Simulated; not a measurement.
# Na2P2Hg, HSE06: a self-consistent calculation at fixed positions

Program: an electronic-structure code (development build), plane waves with its own PAW datasets. The cell is a known structure type with other elements put in, then strained and with its atoms displaced. It was generated, and needn't be a real material.

## Input

Lengths are in Å, energies in eV and positions fractional. Keys for the starting density, mixing and convergence are left out.

```yaml
crystal:
  lattice:
    - [-0.05604, 3.766291, 0.058916]
    - [3.728277, -0.05604, 0.02321]
    - [1.79092, 1.740395, -7.43544]
  atoms:
    - { symbol: Na, position: [0.41691, 0.359832, 0.316709] }
    - { symbol: Na, position: [0.681063, 0.690362, 0.683663] }
    - { symbol: P, position: [0.185252, 0.181917, 0.732633] }
    - { symbol: P, position: [0.818326, 0.897351, 0.331412] }
    - { symbol: Hg, position: [0.021224, 0.999812, 0.016788] }
kpoints:
  mp_grid: { grid: [3, 3, 2], shift: [0, 0, 0] }
magnetization:
  spin_polarized: false
scf:
  occupations: { method: fermi_dirac }
hamiltonian:
  pseudopotentials: { kind: paw }
  xc: hse06
basis:
  ecutwfc: 420
```

## Result

The hybrid ran on the mesh above. Its free energy and density were then corrected to a 5×5×3 mesh, by adding the change that a PBE run showed between the two meshes.

- Free energy: -18300.0821 eV per cell, -3660.0164 eV per atom (its zero depends on the PAW datasets)
- Valence electrons: 48
- k-points at the start of the run: 10
- Spin: not polarised

Electrons near each atom are the smooth valence density's integral over a sphere (radii in Å: Na 1.40, P 1.39, Hg 1.40). The spheres may overlap, only waves up to 11 Å⁻¹ are summed, and the values aren't ionic charges.

| Atom | Electrons |
|---|---|
| Na 1 | 8.59 |
| Na 2 | 8.53 |
| P 3 | 4.74 |
| P 4 | 4.47 |
| Hg 5 | 18.94 |

Long-wave Fourier components of the smooth valence density, as its integral over the cell times exp(-iG·r), in electrons:

| h k l | d, Å | Re | Im |
|---|---|---|---|
| 0 0 1 | 7.473 | 8.78 | -1.39 |
| 0 0 2 | 3.737 | 0.48 | -1.28 |
| 1 0 0 | 3.677 | 7.16 | 1.02 |
| 0 1 0 | 3.627 | 10.2 | 0.38 |
| 1 0 1 | 3.623 | 12.1 | -2.46 |
| 0 1 1 | 3.605 | 8.51 | -1.40 |
| 1 0 -1 | 3.049 | 21.2 | -4.89 |
| 0 1 -1 | 3.003 | 22.2 | -0.58 |
| 0 1 2 | 2.966 | 22.3 | -2.63 |
| 1 0 2 | 2.959 | 21.6 | -7.04 |
| 1 -1 0 | 2.689 | 25.9 | -2.75 |
| 1 1 1 | 2.609 | 23.8 | -9.16 |
| 1 -1 -1 | 2.541 | 7.00 | -0.46 |
| 1 -1 1 | 2.520 | 3.06 | -1.41 |

This state isn't known to be the ground state.
